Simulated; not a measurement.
# Co2O2, LDA +U: a self-consistent calculation at fixed positions

Program: an electronic-structure code (development build), plane waves with its own PAW datasets. The cell is a known structure type with other elements put in, at an estimated volume. It was generated, and needn't be a real material.

## Input

Lengths are in Å, energies in eV and positions fractional. Keys for the starting density, mixing and convergence are left out.

```yaml
crystal:
  lattice:
    - [2.111701, 2.111701, 4.223402]
    - [4.223402, 2.111701, 2.111701]
    - [2.111701, 4.223402, 2.111701]
  atoms:
    - { symbol: Co, position: [0.0, 0.0, 0.0], spin: -3.0 }
    - { symbol: Co, position: [0.5, 0.5, 0.5], spin: 3.0 }
    - { symbol: O, position: [0.25, 0.25, 0.25] }
    - { symbol: O, position: [0.75, 0.75, 0.75] }
kpoints:
  mp_grid: { grid: [7, 7, 7], shift: [0.0, 0.0, 0.0] }
magnetization:
  spin_polarized: true
  magnetic_field: -6.59
scf:
  occupations: { method: tetrahedron }
hamiltonian:
  pseudopotentials: { kind: paw }
  xc: lda
  hubbard:
    projectors: all-electron-ortho-atomic
    sites: [{ species: Co, l: d, u_eff: 6.16 }]
basis:
  ecutwfc: 420
```

## Result

- Free energy: -11229.8221 eV per cell, -2807.4555 eV per atom (its zero depends on the PAW datasets)
- Valence electrons: 46
- k-points at the start of the run: 44
- Spin: collinear
- Total spin moment of the cell: about 0.0 μB

Electrons near each atom are the smooth valence density's integral over a sphere (radii in Å: Co 1.39, O 0.95). The spheres may overlap, only waves up to 11 Å⁻¹ are summed, and the values aren't ionic charges. The spin moments are the program's own, from other spheres that don't overlap.

| Atom | Electrons | Spin moment, μB |
|---|---|---|
| Co 1 | 16.53 | -2.56 |
| Co 2 | 16.53 | 2.56 |
| O 3 | 5.70 | 0.00 |
| O 4 | 5.70 | 0.00 |

Long-wave Fourier components of the smooth valence density, as its integral over the cell times exp(-iG·r), in electrons:

| h k l | d, Å | Re | Im |
|---|---|---|---|
| 0 1 1 | 2.438 | 14.5 | 0.00 |
| 1 0 1 | 2.438 | 14.5 | 0.00 |
| 2 2 2 | 2.438 | 14.7 | 0.00 |
| 1 1 0 | 2.438 | 14.5 | 0.00 |
| 1 1 2 | 2.112 | 26.5 | 0.00 |
| 1 2 1 | 2.112 | 26.5 | 0.00 |
| 2 1 1 | 2.112 | 26.5 | 0.00 |
| 0 1 -1 | 1.493 | 17.5 | 0.00 |
| 1 0 -1 | 1.493 | 17.5 | 0.00 |
| 2 3 3 | 1.493 | 17.9 | 0.00 |
| 3 2 3 | 1.493 | 17.9 | 0.00 |
| 1 -1 0 | 1.493 | 17.5 | 0.00 |
| 3 3 2 | 1.493 | 17.9 | 0.00 |
| 1 2 3 | 1.273 | 9.01 | 0.00 |

This state isn't known to be the ground state.
